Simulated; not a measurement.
# Ni7Ca3Ge2, PBE with spin-orbit coupling: a self-consistent calculation at fixed positions

Program: an electronic-structure code (development build), plane waves with its own PAW datasets. The cell is a known structure type with other elements put in, at an estimated volume. It was generated, and needn't be a real material.

## Input

Lengths are in Å, energies in eV and positions fractional. Keys for the starting density, mixing and convergence are left out.

```yaml
crystal:
  lattice:
    - [5.465125, 0.0, 0.0]
    - [-2.732562, 4.732944, 0.0]
    - [-2.732562, 1.577648, 7.571196]
  atoms:
    - { symbol: Ni, position: [0.0, 0.0, 0.0] }
    - { symbol: Ca, position: [0.5, 0.5, 0.5] }
    - { symbol: Ni, position: [0.93894, 0.06106, 0.30558] }
    - { symbol: Ni, position: [0.93894, 0.5723, 0.30558] }
    - { symbol: Ni, position: [0.4277, 0.06106, 0.30558] }
    - { symbol: Ni, position: [0.06106, 0.93894, 0.69442] }
    - { symbol: Ni, position: [0.5723, 0.93894, 0.69442] }
    - { symbol: Ni, position: [0.06106, 0.4277, 0.69442] }
    - { symbol: Ge, position: [0.169, 0.831, 0.507] }
    - { symbol: Ge, position: [0.831, 0.169, 0.493] }
    - { symbol: Ca, position: [0.3551, 0.6449, 0.0653] }
    - { symbol: Ca, position: [0.6449, 0.3551, 0.9347] }
kpoints:
  mp_grid: { grid: [4, 4, 3], shift: [0.0, 0.0, 0.0] }
magnetization:
  noncollinear: true
  spin_orbit: true
scf:
  occupations: { method: methfessel_paxton, width: 0.0119 }
hamiltonian:
  pseudopotentials: { kind: paw_fr }
  xc: pbe
basis:
  ecutwfc: 420
```

## Result

- Free energy: -54922.1676 eV per cell, -4576.8473 eV per atom (its zero depends on the PAW datasets)
- Energy extrapolated to zero smearing: -54922.1676 eV per cell
- Valence electrons: 184
- k-points at the start of the run: 17
- Spin: spinor wavefunctions, with every site's spin moment under 0.01 μB

Electrons near each atom are the smooth valence density's integral over a sphere (radii in Å: Ni 1.38, Ca 1.40, Ge 1.40). The spheres may overlap, only waves up to 11 Å⁻¹ are summed, and the values aren't ionic charges.

| Atom | Electrons |
|---|---|
| Ni 1 | 17.31 |
| Ca 2 | 8.58 |
| Ni 3 | 17.93 |
| Ni 4 | 17.92 |
| Ni 5 | 17.92 |
| Ni 6 | 17.93 |
| Ni 7 | 17.92 |
| Ni 8 | 17.92 |
| Ge 9 | 14.31 |
| Ge 10 | 14.31 |
| Ca 11 | 8.47 |
| Ca 12 | 8.47 |

Long-wave Fourier components of the smooth valence density, as its integral over the cell times exp(-iG·r), in electrons:

| h k l | d, Å | Re | Im |
|---|---|---|---|
| 0 0 1 | 7.571 | -36.8 | 0.00 |
| 1 0 0 | 4.633 | 41.1 | 0.00 |
| 1 -1 -1 | 4.633 | 41.1 | 0.00 |
| 0 1 0 | 4.633 | 41.1 | 0.00 |
| 1 0 -1 | 4.369 | -12.1 | 0.00 |
| 0 1 1 | 4.369 | -12.1 | 0.00 |
| 1 -1 0 | 4.369 | -12.1 | 0.00 |
| 0 0 2 | 3.786 | -16.5 | 0.00 |
| 1 0 1 | 3.636 | -0.69 | 0.00 |
| 0 1 -1 | 3.636 | -0.69 | 0.00 |
| 1 -1 -2 | 3.636 | -0.67 | 0.00 |
| 1 0 -2 | 3.277 | 6.41 | 0.00 |
| 1 -1 1 | 3.277 | 6.42 | 0.00 |
| 0 1 2 | 3.277 | 6.41 | 0.00 |

This state isn't known to be the ground state.
